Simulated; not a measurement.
# S4HgGeCu2, r2SCAN +U: a self-consistent calculation at fixed positions

Program: an electronic-structure code (development build), plane waves with its own PAW datasets. The cell is a crystal's, with a point defect. It was generated, and needn't be a real material.

## Input

Lengths are in Å, energies in eV and positions fractional. Keys for the starting density, mixing and convergence are left out.

```yaml
crystal:
  lattice:
    - [0.079257, 5.450382, -0.044711]
    - [5.411953, 0.079257, 0.090109]
    - [2.659046, 2.807769, -5.27064]
  atoms:
    - { symbol: S, position: [0.393909, 0.392484, 0.749899] }
    - { symbol: S, position: [0.604444, 0.131017, 0.269039] }
    - { symbol: S, position: [0.866399, 0.876967, 0.743052] }
    - { symbol: S, position: [0.11873, 0.596191, 0.273244] }
    - { symbol: Hg, position: [0.50484, 0.484586, 0.000323] }
    - { symbol: Ge, position: [0.014517, 0.016693, 0.988868] }
    - { symbol: Cu, position: [0.760906, 0.259408, 0.491595] }
    - { symbol: Cu, position: [0.248959, 0.756056, 0.493023] }
kpoints:
  mp_grid: { grid: [4, 4, 4], shift: [0.5, 0.0, 0.5] }
magnetization:
  spin_polarized: true
scf:
  occupations: { method: fermi_dirac }
hamiltonian:
  pseudopotentials: { kind: paw }
  xc: r2scan
  hubbard:
    projectors: all-electron-ortho-atomic
    sites: [{ species: Cu, l: d, u_eff: 2.44 }]
    double_counting: amf
basis:
  ecutwfc: 500
```

## Result

- Free energy: -35017.3242 eV per cell, -4377.1655 eV per atom (its zero depends on the PAW datasets)
- Energy extrapolated to zero smearing: -35017.2981 eV per cell
- Valence electrons: 96
- k-points at the start of the run: 32
- Spin: collinear, with every site's spin moment under 0.01 μB

Electrons near each atom are the smooth valence density's integral over a sphere (radii in Å: S 1.32, Hg 1.40, Ge 1.40, Cu 1.40). The spheres may overlap, only waves up to 11 Å⁻¹ are summed, and the values aren't ionic charges.

| Atom | Electrons |
|---|---|
| S 1 | 5.61 |
| S 2 | 5.56 |
| S 3 | 5.46 |
| S 4 | 5.52 |
| Hg 5 | 19.18 |
| Ge 6 | 12.79 |
| Cu 7 | 18.88 |
| Cu 8 | 18.74 |

Long-wave Fourier components of the smooth valence density, as the integral over the cell of the density times exp(-iG·r), in electrons:

| h k l | d, Å | Re | Im |
|---|---|---|---|
| 0 0 1 | 5.291 | -7.05 | -0.81 |
| 0 1 0 | 4.882 | -5.94 | -3.17 |
| 1 0 1 | 4.878 | -6.82 | -0.02 |
| 1 0 0 | 4.811 | -4.17 | -0.35 |
| 0 1 1 | 4.752 | -5.33 | -1.73 |
| 1 1 1 | 3.896 | -6.52 | 1.30 |
| 1 -1 0 | 3.783 | -6.66 | -2.16 |
| 1 1 0 | 3.155 | 51.9 | 7.82 |
| 1 -1 1 | 3.130 | 52.5 | 12.2 |
| 1 1 2 | 3.120 | 51.4 | -10.3 |
| 1 -1 -1 | 3.027 | 52.1 | -13.5 |
| 0 1 -1 | 3.000 | -1.98 | -3.21 |
| 1 0 2 | 2.984 | -1.32 | 0.68 |
| 1 0 -1 | 2.938 | -3.85 | -0.93 |

This state isn't known to be the ground state.
